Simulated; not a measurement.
# I6F2Be4B2, a composed functional: a self-consistent calculation at fixed positions

Program: an electronic-structure code (development build), plane waves with its own PAW datasets. The cell is a known structure type with other elements put in, then strained and with its atoms displaced. It was generated, and needn't be a real material.

## Input

Lengths are in Å, energies in eV and positions fractional. Keys for the starting density, mixing and convergence are left out.

```yaml
crystal:
  lattice:
    - [5.455459, 3.138899, -0.000244]
    - [5.46255, -3.151178, -0.058321]
    - [3.692202, -0.112875, -11.908701]
  atoms:
    - { symbol: I, position: [0.059971, 0.920979, 0.23531] }
    - { symbol: I, position: [0.942203, 0.088762, 0.751412] }
    - { symbol: F, position: [0.497248, 0.009442, 0.000426] }
    - { symbol: F, position: [0.991518, 0.498871, 0.499993] }
    - { symbol: Be, position: [0.413225, 0.939344, 0.182381] }
    - { symbol: Be, position: [0.078885, 0.588021, 0.314456] }
    - { symbol: Be, position: [0.542956, 0.046456, 0.830677] }
    - { symbol: Be, position: [0.867062, 0.492254, 0.685171] }
    - { symbol: B, position: [0.73612, 0.275818, 0.261238] }
    - { symbol: B, position: [0.259059, 0.75615, 0.741976] }
    - { symbol: I, position: [0.539218, 0.751147, 0.790791] }
    - { symbol: I, position: [0.214085, 0.456965, 0.752766] }
    - { symbol: I, position: [0.426454, 0.26574, 0.246975] }
    - { symbol: I, position: [0.76541, 0.541397, 0.256621] }
kpoints:
  mp_grid: { grid: [4, 4, 2], shift: [0.0, 0.0, 0.0] }
magnetization:
  spin_polarized: false
scf:
  occupations: { method: gaussian, width: 0.0225 }
  lower_state_search: "off"
hamiltonian:
  pseudopotentials: { kind: paw }
  xc: { exchange: r2scan, correlation: pbe }
basis:
  ecutwfc: 500
```

## Result

- Free energy: -47454.3374 eV per cell, -3389.5955 eV per atom (its zero depends on the PAW datasets)
- Energy extrapolated to zero smearing: -47454.3368 eV per cell
- Valence electrons: 130
- k-points at the start of the run: 20
- Spin: not polarised

Electrons near each atom are the smooth valence density's integral over a sphere (radii in Å: I 1.40, F 0.96, Be 1.31, B 1.15). The spheres may overlap, only waves up to 11 Å⁻¹ are summed, and the values aren't ionic charges.

| Atom | Electrons |
|---|---|
| I 1 | 15.43 |
| I 2 | 15.33 |
| F 3 | 6.67 |
| F 4 | 6.66 |
| Be 5 | 1.79 |
| Be 6 | 2.27 |
| Be 7 | 1.99 |
| Be 8 | 1.89 |
| B 9 | 3.70 |
| B 10 | 3.43 |
| I 11 | 15.50 |
| I 12 | 15.33 |
| I 13 | 15.35 |
| I 14 | 15.58 |

Long-wave Fourier components of the smooth valence density, as its integral over the cell times exp(-iG·r), in electrons:

| h k l | d, Å | Re | Im |
|---|---|---|---|
| 0 0 1 | 11.887 | 5.47 | -0.52 |
| 0 0 2 | 5.944 | -79.6 | 6.08 |
| 1 1 1 | 5.404 | 5.60 | -2.35 |
| 1 0 0 | 5.391 | 3.86 | -2.45 |
| 0 1 0 | 5.375 | -4.42 | -0.55 |
| 0 1 1 | 5.247 | 7.20 | 4.62 |
| 1 1 0 | 5.205 | -3.94 | -3.05 |
| 1 0 1 | 5.191 | -6.65 | -0.08 |
| 1 1 2 | 4.676 | -17.7 | -3.42 |
| 1 0 -1 | 4.670 | -26.6 | -2.17 |
| 0 1 -1 | 4.610 | 24.8 | 1.54 |
| 0 1 2 | 4.377 | -0.70 | -1.49 |
| 1 1 -1 | 4.315 | -5.25 | -0.88 |
| 1 0 2 | 4.305 | -8.93 | -4.19 |

This state isn't known to be the ground state.
